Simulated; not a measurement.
# Rh3Ti3Ge3, PBE: a self-consistent calculation at fixed positions

Program: an electronic-structure code (development build), plane waves with its own PAW datasets. The cell is a known structure type with other elements put in, at an estimated volume. It was generated, and needn't be a real material.

## Input

Lengths are in Å, energies in eV and positions fractional. Keys for the starting density, mixing and convergence are left out.

```yaml
crystal:
  lattice:
    - [6.652654, 0.0, 0.0]
    - [-3.326327, 5.761371, 0.0]
    - [0.0, 0.0, 3.727622]
  atoms:
    - { symbol: Rh, position: [0.2585, 0.0, 0.5] }
    - { symbol: Rh, position: [0.7415, 0.7415, 0.5] }
    - { symbol: Rh, position: [0.0, 0.2585, 0.5] }
    - { symbol: Ti, position: [0.5863, 0.0, 0.0] }
    - { symbol: Ti, position: [0.4137, 0.4137, 0.0] }
    - { symbol: Ti, position: [0.0, 0.5863, 0.0] }
    - { symbol: Ge, position: [0.33333, 0.66667, 0.5] }
    - { symbol: Ge, position: [0.66667, 0.33333, 0.5] }
    - { symbol: Ge, position: [0.0, 0.0, 0.0] }
kpoints:
  mp_grid: { grid: [3, 3, 5], shift: [0.0, 0.0, 0.5] }
magnetization:
  spin_polarized: false
scf:
  occupations: { method: fermi_dirac }
  lower_state_search: "off"
hamiltonian:
  pseudopotentials: { kind: paw }
  xc: pbe
basis:
  ecutwfc: 420
```

## Result

- Free energy: -39599.4005 eV per cell, -4399.9334 eV per atom (its zero depends on the PAW datasets)
- Energy extrapolated to zero smearing: -39599.2265 eV per cell
- Valence electrons: 129
- k-points at the start of the run: 9
- Spin: not polarised

Electrons near each atom are the smooth valence density's integral over a sphere (radii in Å: Rh 1.40, Ti 1.40, Ge 1.40). The spheres may overlap, only waves up to 11 Å⁻¹ are summed, and the values aren't ionic charges.

| Atom | Electrons |
|---|---|
| Rh 1 | 16.39 |
| Rh 2 | 16.39 |
| Rh 3 | 16.39 |
| Ti 4 | 10.75 |
| Ti 5 | 10.75 |
| Ti 6 | 10.75 |
| Ge 7 | 13.41 |
| Ge 8 | 13.41 |
| Ge 9 | 13.44 |

Long-wave Fourier components of the smooth valence density, as the integral over the cell of the density times exp(-iG·r), in electrons:

| h k l | d, Å | Re | Im |
|---|---|---|---|
| 0 1 0 | 5.761 | 5.95 | 0.00 |
| 1 0 0 | 5.761 | 5.95 | 0.00 |
| 1 -1 0 | 5.761 | 5.95 | 0.00 |
| 0 0 1 | 3.728 | -22.9 | 0.00 |
| 1 1 0 | 3.326 | 8.13 | -9.47 |
| 1 -2 0 | 3.326 | 8.13 | -9.47 |
| 2 -1 0 | 3.326 | 8.13 | 9.47 |
| 0 1 1 | 3.130 | 4.58 | 0.00 |
| 0 1 -1 | 3.130 | 4.58 | 0.00 |
| 1 0 1 | 3.130 | 4.58 | 0.00 |
| 1 0 -1 | 3.130 | 4.58 | 0.00 |
| 1 -1 1 | 3.130 | 4.58 | 0.00 |
| 1 -1 -1 | 3.130 | 4.58 | 0.00 |
| 0 2 0 | 2.881 | 3.24 | 0.00 |

This state isn't known to be the ground state.
